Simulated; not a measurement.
# Au4Ge4Mn4, r2SCAN: a self-consistent calculation at fixed positions

Program: an electronic-structure code (development build), plane waves with its own PAW datasets. The cell is a known structure type with other elements put in, at an estimated volume. It was generated, and needn't be a real material.

## Input

Lengths are in Å, energies in eV and positions fractional. Keys for the starting density, mixing and convergence are left out.

```yaml
crystal:
  lattice:
    - [6.59556, 0.0, 0.0]
    - [0.0, 3.853815, 0.0]
    - [0.0, 0.0, 7.574292]
  atoms:
    - { symbol: Au, position: [0.523, 0.25, 0.322] }
    - { symbol: Au, position: [0.977, 0.75, 0.822] }
    - { symbol: Au, position: [0.023, 0.25, 0.178] }
    - { symbol: Au, position: [0.477, 0.75, 0.678] }
    - { symbol: Ge, position: [0.768, 0.25, 0.624] }
    - { symbol: Ge, position: [0.732, 0.75, 0.124] }
    - { symbol: Ge, position: [0.268, 0.25, 0.876] }
    - { symbol: Ge, position: [0.232, 0.75, 0.376] }
    - { symbol: Mn, position: [0.145, 0.25, 0.562] }
    - { symbol: Mn, position: [0.355, 0.75, 0.062] }
    - { symbol: Mn, position: [0.645, 0.25, 0.938] }
    - { symbol: Mn, position: [0.855, 0.75, 0.438] }
kpoints:
  mp_grid: { grid: [3, 5, 3], shift: [0.0, 0.0, 0.0] }
magnetization:
  spin_polarized: false
scf:
  occupations: { method: tetrahedron }
  lower_state_search: "off"
hamiltonian:
  pseudopotentials: { kind: paw }
  xc: r2scan
basis:
  ecutwfc: 500
```

## Result

- Free energy: -85474.9446 eV per cell, -7122.9120 eV per atom (its zero depends on the PAW datasets)
- Valence electrons: 192
- k-points at the start of the run: 12
- Spin: not polarised

Electrons near each atom are the smooth valence density's integral over a sphere (radii in Å: Au 1.40, Ge 1.40, Mn 1.40). The spheres may overlap, only waves up to 11 Å⁻¹ are summed, and the values aren't ionic charges.

| Atom | Electrons |
|---|---|
| Au 1 | 17.84 |
| Au 2 | 17.84 |
| Au 3 | 17.84 |
| Au 4 | 17.84 |
| Ge 5 | 13.20 |
| Ge 6 | 13.20 |
| Ge 7 | 13.20 |
| Ge 8 | 13.20 |
| Mn 9 | 14.54 |
| Mn 10 | 14.54 |
| Mn 11 | 14.54 |
| Mn 12 | 14.54 |

Long-wave Fourier components of the smooth valence density, as its integral over the cell times exp(-iG·r), in electrons:

| h k l | d, Å | Re | Im |
|---|---|---|---|
| 1 0 1 | 4.974 | -6.07 | 0.00 |
| 1 0 -1 | 4.974 | -6.07 | 0.00 |
| 0 0 2 | 3.787 | -0.15 | 0.00 |
| 0 1 1 | 3.435 | -0.63 | 0.00 |
| 0 1 -1 | 3.435 | 0.63 | 0.00 |
| 2 0 0 | 3.298 | -1.94 | 0.00 |
| 1 0 2 | 3.284 | 10.3 | 0.00 |
| 1 0 -2 | 3.284 | -10.3 | 0.00 |
| 1 1 1 | 3.046 | 0.14 | 0.00 |
| 1 1 -1 | 3.046 | 0.14 | 0.00 |
| 1 -1 1 | 3.046 | -0.14 | 0.00 |
| 1 -1 -1 | 3.046 | -0.14 | 0.00 |
| 2 0 1 | 3.024 | -2.81 | 0.00 |
| 2 0 -1 | 3.024 | 2.81 | 0.00 |

This state isn't known to be the ground state.
